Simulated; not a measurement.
# Ca2Br4Rb2, PBE: a self-consistent calculation at fixed positions

Program: an electronic-structure code (development build), plane waves with its own PAW datasets. The cell is a known structure type with other elements put in, then strained and with its atoms displaced. It was generated, and needn't be a real material.

## Input

Lengths are in Å, energies in eV and positions fractional. Keys for the starting density, mixing and convergence are left out.

```yaml
crystal:
  lattice:
    - [0.034216, 4.39723, 0.00268]
    - [7.840392, -2.139341, 0.119519]
    - [-0.122362, -0.004701, -7.905584]
  atoms:
    - { symbol: Ca, position: [0.102008, 0.202865, 0.254161] }
    - { symbol: Ca, position: [0.878788, 0.818344, 0.752985] }
    - { symbol: Br, position: [0.00108, 0.993249, 0.990497] }
    - { symbol: Br, position: [0.023497, 0.99411, 0.499269] }
    - { symbol: Br, position: [0.312107, 0.61851, 0.753831] }
    - { symbol: Br, position: [0.709434, 0.406112, 0.246681] }
    - { symbol: Rb, position: [0.661589, 0.253041, 0.746627] }
    - { symbol: Rb, position: [0.377105, 0.755887, 0.261747] }
kpoints:
  mp_grid: { grid: [4, 3, 3], shift: [0.0, 0.5, 0.5] }
magnetization:
  spin_polarized: false
scf:
  occupations: { method: fermi_dirac }
  lower_state_search: "off"
hamiltonian:
  pseudopotentials: { kind: paw }
  xc: pbe
basis:
  ecutwfc: 420
```

## Result

- Free energy: -21309.9116 eV per cell, -2663.7390 eV per atom (its zero depends on the PAW datasets)
- Energy extrapolated to zero smearing: -21309.7959 eV per cell
- Valence electrons: 66
- k-points at the start of the run: 19
- Spin: not polarised

Electrons near each atom are the smooth valence density's integral over a sphere (radii in Å: Ca 1.40, Br 1.40, Rb 1.40). The spheres may overlap, only waves up to 11 Å⁻¹ are summed, and the values aren't ionic charges.

| Atom | Electrons |
|---|---|
| Ca 1 | 8.67 |
| Ca 2 | 8.94 |
| Br 3 | 6.31 |
| Br 4 | 6.25 |
| Br 5 | 6.15 |
| Br 6 | 6.15 |
| Rb 7 | 7.46 |
| Rb 8 | 7.47 |

Long-wave Fourier components of the smooth valence density, as its integral over the cell times exp(-iG·r), in electrons:

| h k l | d, Å | Re | Im |
|---|---|---|---|
| 0 0 1 | 7.903 | -0.55 | 0.36 |
| 0 1 0 | 7.854 | 9.15 | 0.82 |
| 0 1 -1 | 5.659 | 8.02 | -1.40 |
| 0 1 1 | 5.487 | -8.39 | 1.47 |
| 1 0 0 | 4.251 | 9.67 | 1.07 |
| 1 -1 0 | 4.217 | 9.03 | 1.33 |
| 0 0 2 | 3.951 | -24.7 | 1.78 |
| 0 2 0 | 3.927 | -10.5 | 2.36 |
| 1 0 -1 | 3.758 | 9.29 | 0.69 |
| 1 -1 1 | 3.732 | 5.59 | 0.62 |
| 1 0 1 | 3.729 | -8.73 | 1.15 |
| 1 -1 -1 | 3.709 | -4.90 | -0.24 |
| 0 1 -2 | 3.574 | 9.83 | -0.56 |
| 0 2 -1 | 3.561 | 1.75 | 0.03 |

This state isn't known to be the ground state.
